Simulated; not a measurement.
# Sn6PdLu2, PBE: a self-consistent calculation at fixed positions

Program: an electronic-structure code (development build), plane waves with its own PAW datasets. The cell is a known structure type with other elements put in, then strained and with its atoms displaced. It was generated, and needn't be a real material.

## Input

Lengths are in Å, energies in eV and positions fractional. Keys for the starting density, mixing and convergence are left out.

```yaml
crystal:
  lattice:
    - [4.38956, -0.009153, -0.013629]
    - [2.218486, -11.401398, 0.012603]
    - [0.013835, 0.007611, -4.470937]
  atoms:
    - { symbol: Sn, position: [0.690343, 0.589455, 0.473363] }
    - { symbol: Sn, position: [0.334635, 0.411924, 0.523836] }
    - { symbol: Sn, position: [0.082842, 0.854526, 0.507073] }
    - { symbol: Sn, position: [0.921365, 0.128083, 0.535894] }
    - { symbol: Sn, position: [0.424709, 0.14558, 0.96073] }
    - { symbol: Sn, position: [0.561942, 0.841422, 0.973422] }
    - { symbol: Pd, position: [0.524929, 0.99529, 0.442733] }
    - { symbol: Lu, position: [0.197651, 0.662148, 0.956802] }
    - { symbol: Lu, position: [0.824602, 0.35478, 0.033604] }
kpoints:
  mp_grid: { grid: [4, 2, 4], shift: [0.0, 0.5, 0.0] }
magnetization:
  spin_polarized: false
scf:
  occupations: { method: fermi_dirac }
  lower_state_search: "off"
hamiltonian:
  pseudopotentials: { kind: paw }
  xc: pbe
basis:
  ecutwfc: 420
```

## Result

- Free energy: -72585.9776 eV per cell, -8065.1086 eV per atom (its zero depends on the PAW datasets)
- Energy extrapolated to zero smearing: -72585.9140 eV per cell
- Valence electrons: 152
- k-points at the start of the run: 16
- Spin: not polarised

Electrons near each atom are the smooth valence density's integral over a sphere (radii in Å: Sn 1.40, Pd 1.40, Lu 1.40). The spheres may overlap, only waves up to 11 Å⁻¹ are summed, and the values aren't ionic charges.

| Atom | Electrons |
|---|---|
| Sn 1 | 12.30 |
| Sn 2 | 12.31 |
| Sn 3 | 12.33 |
| Sn 4 | 12.32 |
| Sn 5 | 12.27 |
| Sn 6 | 12.33 |
| Pd 7 | 17.51 |
| Lu 8 | 22.89 |
| Lu 9 | 22.77 |

Long-wave Fourier components of the smooth valence density, as its integral over the cell times exp(-iG·r), in electrons:

| h k l | d, Å | Re | Im |
|---|---|---|---|
| 0 1 0 | 11.397 | 0.10 | 3.67 |
| 0 2 0 | 5.698 | -0.64 | 1.47 |
| 0 0 1 | 4.471 | 4.93 | 3.06 |
| 1 1 0 | 4.314 | 6.71 | -1.32 |
| 1 0 0 | 4.307 | -8.43 | 0.80 |
| 0 1 -1 | 4.167 | -15.6 | 1.06 |
| 0 1 1 | 4.157 | -24.0 | -0.59 |
| 1 2 0 | 3.808 | -34.5 | 7.54 |
| 0 3 0 | 3.799 | 17.8 | -9.77 |
| 1 -1 0 | 3.794 | -34.2 | 1.67 |
| 0 2 -1 | 3.523 | -44.6 | 8.00 |
| 0 2 1 | 3.512 | -27.8 | -6.69 |
| 1 3 0 | 3.169 | -2.91 | -1.61 |
| 1 -2 0 | 3.155 | -1.82 | 5.60 |

This state isn't known to be the ground state.
